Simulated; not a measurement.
# F12K2Nb2, PBE: a self-consistent calculation at fixed positions

Program: an electronic-structure code (development build), plane waves with its own PAW datasets. The cell is strained, with displaced atoms. It was generated, and needn't be a real material.

## Input

Lengths are in Å, energies in eV and positions fractional. Keys for the starting density, mixing and convergence are left out.

```yaml
crystal:
  lattice:
    - [5.268661, 0.009423, -0.050485]
    - [0.009423, 5.166243, -0.050897]
    - [-0.097949, -0.098747, 10.149952]
  atoms:
    - { symbol: F, position: [0.283056, 0.12587, 0.100206] }
    - { symbol: F, position: [0.127337, 0.72663, 0.88736] }
    - { symbol: F, position: [0.712496, 0.858888, 0.107345] }
    - { symbol: F, position: [0.875508, 0.27091, 0.883299] }
    - { symbol: F, position: [0.7194, 0.129841, 0.611956] }
    - { symbol: F, position: [0.870921, 0.722322, 0.388388] }
    - { symbol: F, position: [0.287942, 0.872099, 0.60628] }
    - { symbol: F, position: [0.13228, 0.277916, 0.393688] }
    - { symbol: F, position: [0.290234, 0.710745, 0.247783] }
    - { symbol: F, position: [0.715505, 0.717231, 0.747772] }
    - { symbol: F, position: [0.712816, 0.289303, 0.247056] }
    - { symbol: F, position: [0.269334, 0.299646, 0.746948] }
    - { symbol: K, position: [0.505018, 0.506862, 0.004009] }
    - { symbol: K, position: [0.509491, 0.489946, 0.4979] }
    - { symbol: Nb, position: [0.007684, 0.004065, 0.253619] }
    - { symbol: Nb, position: [0.002176, 0.998721, 0.75257] }
kpoints:
  mp_grid: { grid: [4, 4, 2], shift: [0.0, 0.5, 0.5] }
magnetization:
  spin_polarized: false
scf:
  occupations: { method: fermi_dirac }
  lower_state_search: "off"
hamiltonian:
  pseudopotentials: { kind: paw }
  xc: pbe
basis:
  ecutwfc: 420
```

## Result

- Free energy: -21890.7079 eV per cell, -1368.1692 eV per atom (its zero depends on the PAW datasets)
- Energy extrapolated to zero smearing: -21890.7079 eV per cell
- Valence electrons: 128
- k-points at the start of the run: 16
- Spin: not polarised

Electrons near each atom are the smooth valence density's integral over a sphere (radii in Å: F 0.96, K 1.40, Nb 1.40). The spheres may overlap, only waves up to 11 Å⁻¹ are summed, and the values aren't ionic charges.

| Atom | Electrons |
|---|---|
| F 1 | 6.59 |
| F 2 | 6.63 |
| F 3 | 6.61 |
| F 4 | 6.64 |
| F 5 | 6.62 |
| F 6 | 6.60 |
| F 7 | 6.61 |
| F 8 | 6.62 |
| F 9 | 6.62 |
| F 10 | 6.63 |
| F 11 | 6.62 |
| F 12 | 6.63 |
| K 13 | 7.87 |
| K 14 | 7.86 |
| Nb 15 | 10.73 |
| Nb 16 | 10.92 |

Long-wave Fourier components of the smooth valence density, as its integral over the cell times exp(-iG·r), in electrons:

| h k l | d, Å | Re | Im |
|---|---|---|---|
| 0 0 1 | 10.147 | -0.12 | 0.47 |
| 1 0 0 | 5.268 | 12.1 | -0.15 |
| 0 1 0 | 5.165 | 12.1 | 0.26 |
| 0 0 2 | 5.074 | -20.7 | -0.07 |
| 1 0 -1 | 4.713 | -0.06 | -1.82 |
| 0 1 -1 | 4.640 | -0.13 | 0.30 |
| 1 0 1 | 4.639 | -0.31 | 1.43 |
| 0 1 1 | 4.567 | 0.71 | 1.84 |
| 1 1 0 | 3.694 | 21.9 | -1.82 |
| 1 0 -2 | 3.690 | -21.2 | -22.7 |
| 1 -1 0 | 3.682 | 22.9 | 0.33 |
| 0 1 -2 | 3.655 | -18.3 | 18.4 |
| 1 0 2 | 3.620 | -20.3 | 21.8 |
| 0 1 2 | 3.585 | -17.5 | -18.7 |

This state isn't known to be the ground state.
